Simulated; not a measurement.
# Fe2O4Tl2, PBEsol: a self-consistent calculation at fixed positions

Program: an electronic-structure code (development build), plane waves with its own PAW datasets. The cell is strained, with displaced atoms. It was generated, and needn't be a real material.

## Input

Lengths are in Å, energies in eV and positions fractional. Keys for the starting density, mixing and convergence are left out.

```yaml
crystal:
  lattice:
    - [5.646715, 0.06919, 0.029027]
    - [-2.763437, 4.82997, -0.005826]
    - [-0.014466, -3.234234, 4.827235]
  atoms:
    - { symbol: Fe, position: [0.367677, 0.766646, 0.10625] }
    - { symbol: Fe, position: [0.59265, 0.227539, 0.871347] }
    - { symbol: O, position: [0.499035, 0.982053, 0.496062] }
    - { symbol: O, position: [0.495319, 0.989564, 0.99741] }
    - { symbol: O, position: [0.998605, 0.494862, 0.977686] }
    - { symbol: O, position: [0.510937, 0.513877, 0.988239] }
    - { symbol: Tl, position: [0.151954, 0.25305, 0.358909] }
    - { symbol: Tl, position: [0.896453, 0.778123, 0.636138] }
kpoints:
  mp_grid: { grid: [4, 5, 4], shift: [0.0, 0.0, 0.0] }
magnetization:
  spin_polarized: false
scf:
  occupations: { method: fermi_dirac, width: 0.014 }
  lower_state_search: "off"
hamiltonian:
  pseudopotentials: { kind: paw }
  xc: pbesol
basis:
  ecutwfc: 420
```

## Result

- Free energy: -33727.4812 eV per cell, -4215.9352 eV per atom (its zero depends on the PAW datasets)
- Energy extrapolated to zero smearing: -33727.4794 eV per cell
- Valence electrons: 82
- k-points at the start of the run: 42
- Spin: not polarised

Electrons near each atom are the smooth valence density's integral over a sphere (radii in Å: Fe 1.40, O 0.95, Tl 1.40). The spheres may overlap, only waves up to 11 Å⁻¹ are summed, and the values aren't ionic charges.

| Atom | Electrons |
|---|---|
| Fe 1 | 18.09 |
| Fe 2 | 17.54 |
| O 3 | 5.58 |
| O 4 | 5.96 |
| O 5 | 5.62 |
| O 6 | 5.69 |
| Tl 7 | 11.11 |
| Tl 8 | 11.11 |

Long-wave Fourier components of the smooth valence density, as its integral over the cell times exp(-iG·r), in electrons:

| h k l | d, Å | Re | Im |
|---|---|---|---|
| 0 0 1 | 4.833 | 18.3 | 2.35 |
| 1 0 0 | 4.688 | -17.9 | -4.38 |
| 0 1 -1 | 4.606 | -12.7 | 0.48 |
| 1 -1 0 | 4.574 | -15.7 | -1.95 |
| 1 0 -1 | 4.059 | -1.37 | -0.59 |
| 0 1 0 | 4.045 | 4.51 | 1.12 |
| 1 -1 1 | 4.034 | -2.46 | -0.88 |
| 1 0 1 | 2.937 | -35.1 | -1.95 |
| 0 1 -2 | 2.901 | -34.4 | 6.86 |
| 1 -1 -1 | 2.889 | -35.0 | 0.22 |
| 1 1 -1 | 2.842 | 33.6 | -2.34 |
| 2 -1 0 | 2.823 | 33.6 | 2.23 |
| 1 -2 1 | 2.782 | 33.5 | 3.23 |
| 0 1 1 | 2.494 | -1.34 | 1.24 |

This state isn't known to be the ground state.
